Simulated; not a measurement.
# KCrP2S7, PBEsol: a self-consistent calculation at fixed positions

Program: an electronic-structure code (development build), plane waves with its own PAW datasets. The cell is a known structure type with other elements put in, at an estimated volume. It was generated, and needn't be a real material.

## Input

Lengths are in Å, energies in eV and positions fractional. Keys for the starting density, mixing and convergence are left out.

```yaml
crystal:
  lattice:
    - [4.279123, 4.757234, 0.0]
    - [4.279123, -4.757234, 0.0]
    - [0.886562, 0.0, -6.669367]
  atoms:
    - { symbol: K, position: [0.89716, 0.10284, 0.0] }
    - { symbol: Cr, position: [0.48837, 0.51163, 0.5] }
    - { symbol: P, position: [0.94007, 0.66113, 0.5753] }
    - { symbol: P, position: [0.33887, 0.05993, 0.4247] }
    - { symbol: S, position: [0.67587, 0.64289, 0.7663] }
    - { symbol: S, position: [0.35711, 0.32413, 0.2337] }
    - { symbol: S, position: [0.84387, 0.52393, 0.3352] }
    - { symbol: S, position: [0.47607, 0.15613, 0.6648] }
    - { symbol: S, position: [0.17438, 0.54942, 0.7166] }
    - { symbol: S, position: [0.45058, 0.82562, 0.2834] }
    - { symbol: S, position: [0.0073, 0.9927, 0.5] }
kpoints:
  mp_grid: { grid: [3, 3, 3], shift: [0.5, 0.5, 0.0] }
magnetization:
  spin_polarized: false
scf:
  occupations: { method: gaussian, width: 0.0349 }
  lower_state_search: "off"
hamiltonian:
  pseudopotentials: { kind: paw }
  xc: pbesol
basis:
  ecutwfc: 420
```

## Result

- Free energy: -12544.3104 eV per cell, -1140.3919 eV per atom (its zero depends on the PAW datasets)
- Energy extrapolated to zero smearing: -12544.3054 eV per cell
- Valence electrons: 75
- k-points at the start of the run: 10
- Spin: not polarised

Electrons near each atom are the smooth valence density's integral over a sphere (radii in Å: K 1.40, Cr 1.40, P 1.39, S 1.32). The spheres may overlap, only waves up to 11 Å⁻¹ are summed, and the values aren't ionic charges.

| Atom | Electrons |
|---|---|
| K 1 | 7.77 |
| Cr 2 | 13.44 |
| P 3 | 5.66 |
| P 4 | 5.66 |
| S 5 | 5.45 |
| S 6 | 5.45 |
| S 7 | 5.44 |
| S 8 | 5.44 |
| S 9 | 5.46 |
| S 10 | 5.46 |
| S 11 | 5.49 |

Long-wave Fourier components of the smooth valence density, as its integral over the cell times exp(-iG·r), in electrons:

| h k l | d, Å | Re | Im |
|---|---|---|---|
| 0 0 1 | 6.669 | -23.4 | 0.00 |
| 1 0 0 | 6.332 | -10.0 | -0.46 |
| 0 1 0 | 6.332 | -10.0 | 0.46 |
| 0 1 1 | 4.836 | 9.72 | -9.20 |
| 1 0 1 | 4.836 | 9.72 | 9.20 |
| 1 -1 0 | 4.757 | 15.1 | -1.89 |
| 0 1 -1 | 4.382 | 14.9 | -2.86 |
| 1 0 -1 | 4.382 | 14.9 | 2.86 |
| 1 1 0 | 4.242 | 6.79 | 0.00 |
| 1 -1 1 | 3.873 | -8.41 | 11.1 |
| 1 -1 -1 | 3.873 | -8.41 | 11.1 |
| 1 1 1 | 3.814 | -8.54 | 0.00 |
| 1 1 -1 | 3.383 | 2.71 | 0.00 |
| 0 0 2 | 3.335 | 6.20 | 0.00 |

This state isn't known to be the ground state.
